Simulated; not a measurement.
# I2V2O2, PBE +U: a self-consistent calculation at fixed positions

Program: an electronic-structure code (development build), plane waves with its own PAW datasets. The cell is a known structure type with other elements put in, then strained and with its atoms displaced. It was generated, and needn't be a real material.

## Input

Lengths are in Å, energies in eV and positions fractional. Keys for the starting density, mixing and convergence are left out.

```yaml
crystal:
  lattice:
    - [3.797605, 0.002586, 0.024026]
    - [0.002586, 3.801982, 1.2e-05]
    - [0.055132, 2.8e-05, 8.696734]
  atoms:
    - { symbol: I, position: [0.249049, 0.286386, 0.659519] }
    - { symbol: I, position: [0.733876, 0.760981, 0.363552] }
    - { symbol: V, position: [0.209351, 0.232693, 0.206765] }
    - { symbol: V, position: [0.755636, 0.752359, 0.792569] }
    - { symbol: O, position: [0.744708, 0.26926, 0.988724] }
    - { symbol: O, position: [0.252509, 0.734189, 0.991392] }
kpoints:
  mp_grid: { grid: [5, 5, 2], shift: [0.0, 0.5, 0.5] }
magnetization:
  spin_polarized: true
scf:
  occupations: { method: fermi_dirac }
hamiltonian:
  pseudopotentials: { kind: paw }
  xc: pbe
  hubbard:
    projectors: all-electron-ortho-atomic
    sites: [{ species: V, l: d, u_eff: 2.84 }]
total_charge: -1
basis:
  ecutwfc: 420
```

## Result

- Free energy: -21968.6808 eV per cell, -3661.4468 eV per atom (its zero depends on the PAW datasets)
- Energy extrapolated to zero smearing: -21968.6545 eV per cell
- Valence electrons: 73
- k-points at the start of the run: 25
- Spin: collinear
- Total spin moment of the cell: about 5.0 μB

Electrons near each atom are the smooth valence density's integral over a sphere (radii in Å: I 1.40, V 1.40, O 0.95). The spheres may overlap, only waves up to 11 Å⁻¹ are summed, and the values aren't ionic charges. The spin moments are the program's own, from other spheres that don't overlap.

| Atom | Electrons | Spin moment, μB |
|---|---|---|
| I 1 | 15.29 | -0.01 |
| I 2 | 15.26 | -0.01 |
| V 3 | 11.61 | 2.74 |
| V 4 | 11.70 | 2.59 |
| O 5 | 5.38 | -0.70 |
| O 6 | 5.38 | -0.70 |

Long-wave Fourier components of the smooth valence density, as its integral over the cell times exp(-iG·r), in electrons:

| h k l | d, Å | Re | Im |
|---|---|---|---|
| 0 0 1 | 8.696 | -0.58 | 2.13 |
| 0 0 2 | 4.348 | -14.1 | 2.31 |
| 0 1 0 | 3.802 | -1.83 | 0.37 |
| 1 0 0 | 3.797 | 1.39 | 0.23 |
| 1 0 1 | 3.496 | 2.00 | -2.25 |
| 0 1 -1 | 3.484 | -0.36 | 2.27 |
| 0 1 1 | 3.484 | 0.61 | -5.17 |
| 1 0 -1 | 3.464 | 0.38 | -0.22 |
| 0 0 3 | 2.899 | 14.8 | -2.43 |
| 1 0 2 | 2.878 | -28.9 | 0.46 |
| 0 1 -2 | 2.862 | 25.3 | 0.38 |
| 0 1 2 | 2.862 | -27.2 | 4.67 |
| 1 0 -2 | 2.842 | 24.4 | 4.35 |
| 1 1 0 | 2.689 | -24.8 | -0.71 |

This state isn't known to be the ground state.
